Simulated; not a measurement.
# Ag2S8F2K4, r2SCAN: a self-consistent calculation at fixed positions

Program: an electronic-structure code (development build), plane waves with its own PAW datasets. The cell is a known structure type with other elements put in, at an estimated volume. It was generated, and needn't be a real material.

## Input

Lengths are in Å, energies in eV and positions fractional. Keys for the starting density, mixing and convergence are left out.

```yaml
crystal:
  lattice:
    - [-5.724622, 0.0, 0.0]
    - [2.862311, 0.0, 11.071086]
    - [2.862311, 6.375496, 0.0]
  atoms:
    - { symbol: Ag, position: [0.625, 0.25, 0.25] }
    - { symbol: Ag, position: [0.375, 0.75, 0.75] }
    - { symbol: S, position: [0.752, 0.1296, 0.042] }
    - { symbol: S, position: [0.3776, 0.1296, 0.458] }
    - { symbol: S, position: [0.0804, 0.3704, 0.458] }
    - { symbol: S, position: [0.29, 0.3704, 0.042] }
    - { symbol: S, position: [0.248, 0.8704, 0.958] }
    - { symbol: S, position: [0.6224, 0.8704, 0.542] }
    - { symbol: S, position: [0.9196, 0.6296, 0.542] }
    - { symbol: S, position: [0.71, 0.6296, 0.958] }
    - { symbol: F, position: [0.125, 0.25, 0.25] }
    - { symbol: F, position: [0.875, 0.75, 0.75] }
    - { symbol: K, position: [0.057, 0.114, 0.75] }
    - { symbol: K, position: [0.693, 0.386, 0.75] }
    - { symbol: K, position: [0.943, 0.886, 0.25] }
    - { symbol: K, position: [0.307, 0.614, 0.25] }
kpoints:
  mp_grid: { grid: [4, 2, 3], shift: [0.5, 0.0, 0.5] }
magnetization:
  spin_polarized: false
scf:
  occupations: { method: cold, width: 0.2984 }
  lower_state_search: "off"
hamiltonian:
  pseudopotentials: { kind: paw }
  xc: r2scan
basis:
  ecutwfc: 500
```

## Result

- Free energy: -30239.3749 eV per cell, -1889.9609 eV per atom (its zero depends on the PAW datasets)
- Energy extrapolated to zero smearing: -30239.4406 eV per cell
- Valence electrons: 136
- k-points at the start of the run: 12
- Spin: not polarised

Electrons near each atom are the smooth valence density's integral over a sphere (radii in Å: Ag 1.40, S 1.32, F 0.96, K 1.40). The spheres may overlap, only waves up to 11 Å⁻¹ are summed, and the values aren't ionic charges.

| Atom | Electrons |
|---|---|
| Ag 1 | 18.06 |
| Ag 2 | 18.06 |
| S 3 | 5.01 |
| S 4 | 5.01 |
| S 5 | 5.01 |
| S 6 | 5.01 |
| S 7 | 5.01 |
| S 8 | 5.01 |
| S 9 | 5.01 |
| S 10 | 5.01 |
| F 11 | 6.58 |
| F 12 | 6.58 |
| K 13 | 7.83 |
| K 14 | 7.83 |
| K 15 | 7.83 |
| K 16 | 7.83 |

Long-wave Fourier components of the smooth valence density, as its integral over the cell times exp(-iG·r), in electrons:

| h k l | d, Å | Re | Im |
|---|---|---|---|
| 0 2 0 | 5.535 | -44.1 | 0.00 |
| 0 1 1 | 5.525 | -34.1 | 0.00 |
| 0 1 -1 | 5.525 | 34.1 | 0.00 |
| 1 0 0 | 5.083 | -6.51 | 0.00 |
| 1 0 -1 | 5.083 | -6.51 | 0.00 |
| 1 -1 0 | 5.083 | -6.51 | 0.00 |
| 1 -1 -1 | 5.083 | 6.51 | 0.00 |
| 1 1 0 | 4.263 | 16.7 | 0.00 |
| 1 -2 0 | 4.263 | 16.7 | 0.00 |
| 1 1 -1 | 4.263 | -16.7 | 0.00 |
| 1 -2 -1 | 4.263 | 16.7 | 0.00 |
| 1 2 0 | 3.378 | 9.12 | 0.00 |
| 1 2 -1 | 3.378 | 9.12 | 0.00 |
| 1 -3 0 | 3.378 | 9.11 | 0.00 |

This state isn't known to be the ground state.
